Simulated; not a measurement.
# Fe7Ti4, PBE: a self-consistent calculation at fixed positions

Program: an electronic-structure code (development build), plane waves with its own PAW datasets. The cell is a crystal's, with a point defect. It was generated, and needn't be a real material.

## Input

Lengths are in Å, energies in eV and positions fractional. Keys for the starting density, mixing and convergence are left out.

```yaml
crystal:
  lattice:
    - [4.911464, 0.192646, 0.21414]
    - [-2.288895, 4.062167, -0.031745]
    - [0.349741, 0.142055, 7.988001]
  atoms:
    - { symbol: Fe, position: [0.962026, 0.987375, 0.992067] }
    - { symbol: Fe, position: [0.990832, 0.984966, 0.472285] }
    - { symbol: Ti, position: [0.319799, 0.631867, 0.070001] }
    - { symbol: Ti, position: [0.650174, 0.343402, 0.545747] }
    - { symbol: Ti, position: [0.32737, 0.641611, 0.459519] }
    - { symbol: Ti, position: [0.707086, 0.369589, 0.925958] }
    - { symbol: Fe, position: [0.872157, 0.720805, 0.24827] }
    - { symbol: Fe, position: [0.166727, 0.833254, 0.725769] }
    - { symbol: Fe, position: [0.373284, 0.169635, 0.230493] }
    - { symbol: Fe, position: [0.145159, 0.298067, 0.787287] }
    - { symbol: Fe, position: [0.70108, 0.85135, 0.729205] }
kpoints:
  mp_grid: { grid: [4, 4, 3], shift: [0.0, 0.5, 0.0] }
magnetization:
  spin_polarized: false
scf:
  occupations: { method: fermi_dirac }
  lower_state_search: "off"
hamiltonian:
  pseudopotentials: { kind: paw }
  xc: pbe
basis:
  ecutwfc: 420
```

## Result

- Free energy: -41360.1350 eV per cell, -3760.0123 eV per atom (its zero depends on the PAW datasets)
- Energy extrapolated to zero smearing: -41359.8140 eV per cell
- Valence electrons: 160
- k-points at the start of the run: 24
- Spin: not polarised

Electrons near each atom are the smooth valence density's integral over a sphere (radii in Å: Fe 1.40, Ti 1.40). The spheres may overlap, only waves up to 11 Å⁻¹ are summed, and the values aren't ionic charges.

| Atom | Electrons |
|---|---|
| Fe 1 | 16.18 |
| Fe 2 | 16.06 |
| Ti 3 | 10.78 |
| Ti 4 | 10.81 |
| Ti 5 | 10.85 |
| Ti 6 | 10.90 |
| Fe 7 | 15.94 |
| Fe 8 | 16.06 |
| Fe 9 | 15.69 |
| Fe 10 | 16.33 |
| Fe 11 | 16.05 |

Long-wave Fourier components of the smooth valence density, as its integral over the cell times exp(-iG·r), in electrons:

| h k l | d, Å | Re | Im |
|---|---|---|---|
| 0 0 1 | 7.962 | 0.06 | 13.3 |
| 1 0 0 | 4.359 | 21.4 | -5.57 |
| 0 1 0 | 4.147 | 18.2 | 12.8 |
| 1 -1 0 | 4.075 | 31.7 | -11.2 |
| 1 0 1 | 3.982 | 1.52 | 8.89 |
| 0 0 2 | 3.981 | -11.4 | 0.66 |
| 0 1 1 | 3.725 | -1.24 | -2.16 |
| 1 -1 1 | 3.713 | -19.9 | -0.68 |
| 1 0 -1 | 3.683 | 5.42 | -8.44 |
| 0 1 -1 | 3.633 | -3.90 | -11.2 |
| 1 -1 -1 | 3.548 | 22.4 | 9.17 |
| 1 0 2 | 3.085 | 0.71 | 20.3 |
| 1 -1 2 | 2.931 | -7.70 | 20.0 |
| 0 1 2 | 2.917 | 6.31 | -9.40 |

This state isn't known to be the ground state.
